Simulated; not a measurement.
# O4I2Bi2Ba2, r2SCAN: a self-consistent calculation at fixed positions

Program: an electronic-structure code (development build), plane waves with its own PAW datasets. The cell is a known structure type with other elements put in, at an estimated volume, with no exact symmetry. It was generated, and needn't be a real material.

## Input

Lengths are in Å, energies in eV and positions fractional. Keys for the starting density, mixing and convergence are left out.

```yaml
crystal:
  lattice:
    - [6.14504245, 0.02834429, -0.04711218]
    - [3.03966932, -6.98894602, -0.01750474]
    - [0.04533648, 0.00502422, -5.89523548]
  atoms:
    - { symbol: O, position: [0.257896, 0.999854, 0.003757] }
    - { symbol: O, position: [0.752092, 0.00498, 0.500232] }
    - { symbol: O, position: [0.741401, 0.004476, 0.996535] }
    - { symbol: O, position: [0.250064, 0.999006, 0.498521] }
    - { symbol: I, position: [0.754762, 0.503916, 0.751531] }
    - { symbol: I, position: [0.257518, 0.490261, 0.257076] }
    - { symbol: Bi, position: [0.081781, 0.859952, 0.7548] }
    - { symbol: Bi, position: [0.936796, 0.135414, 0.24048] }
    - { symbol: Ba, position: [0.380585, 0.208372, 0.742068] }
    - { symbol: Ba, position: [0.598209, 0.797663, 0.253834] }
kpoints:
  mp_grid: { grid: [3, 3, 3], shift: [0.0, 0.0, 0.0] }
magnetization:
  spin_polarized: false
scf:
  occupations: { method: tetrahedron }
  lower_state_search: "off"
hamiltonian:
  pseudopotentials: { kind: paw }
  xc: r2scan
basis:
  ecutwfc: 500
```

## Result

- Free energy: -54090.0794 eV per cell, -5409.0079 eV per atom (its zero depends on the PAW datasets)
- Valence electrons: 108
- k-points at the start of the run: 14
- Spin: not polarised

Electrons near each atom are the smooth valence density's integral over a sphere (radii in Å: O 0.95, I 1.40, Bi 1.40, Ba 1.40). The spheres may overlap, only waves up to 11 Å⁻¹ are summed, and the values aren't ionic charges.

| Atom | Electrons |
|---|---|
| O 1 | 5.65 |
| O 2 | 5.60 |
| O 3 | 5.60 |
| O 4 | 5.65 |
| I 5 | 15.14 |
| I 6 | 15.14 |
| Bi 7 | 12.56 |
| Bi 8 | 12.59 |
| Ba 9 | 7.41 |
| Ba 10 | 7.41 |

Long-wave Fourier components of the smooth valence density, as the integral over the cell of the density times exp(-iG·r), in electrons:

| h k l | d, Å | Re | Im |
|---|---|---|---|
| 0 1 0 | 7.003 | 13.7 | -0.72 |
| 0 0 1 | 5.895 | 0.03 | -0.04 |
| 1 0 0 | 5.646 | 9.75 | -1.90 |
| 1 1 0 | 5.607 | 9.18 | -1.44 |
| 0 1 -1 | 4.513 | 7.06 | 0.47 |
| 0 1 1 | 4.506 | -5.16 | -0.58 |
| 1 0 1 | 4.108 | -9.38 | 1.80 |
| 1 1 1 | 4.090 | 11.3 | -1.33 |
| 1 0 -1 | 4.048 | 10.4 | -0.04 |
| 1 1 -1 | 4.036 | -10.3 | -0.45 |
| 1 -1 0 | 3.734 | 8.76 | -0.05 |
| 1 2 0 | 3.701 | 10.5 | -0.07 |
| 0 2 0 | 3.501 | 32.1 | 0.51 |
| 1 -1 1 | 3.170 | 43.4 | -2.06 |

This state isn't known to be the ground state.
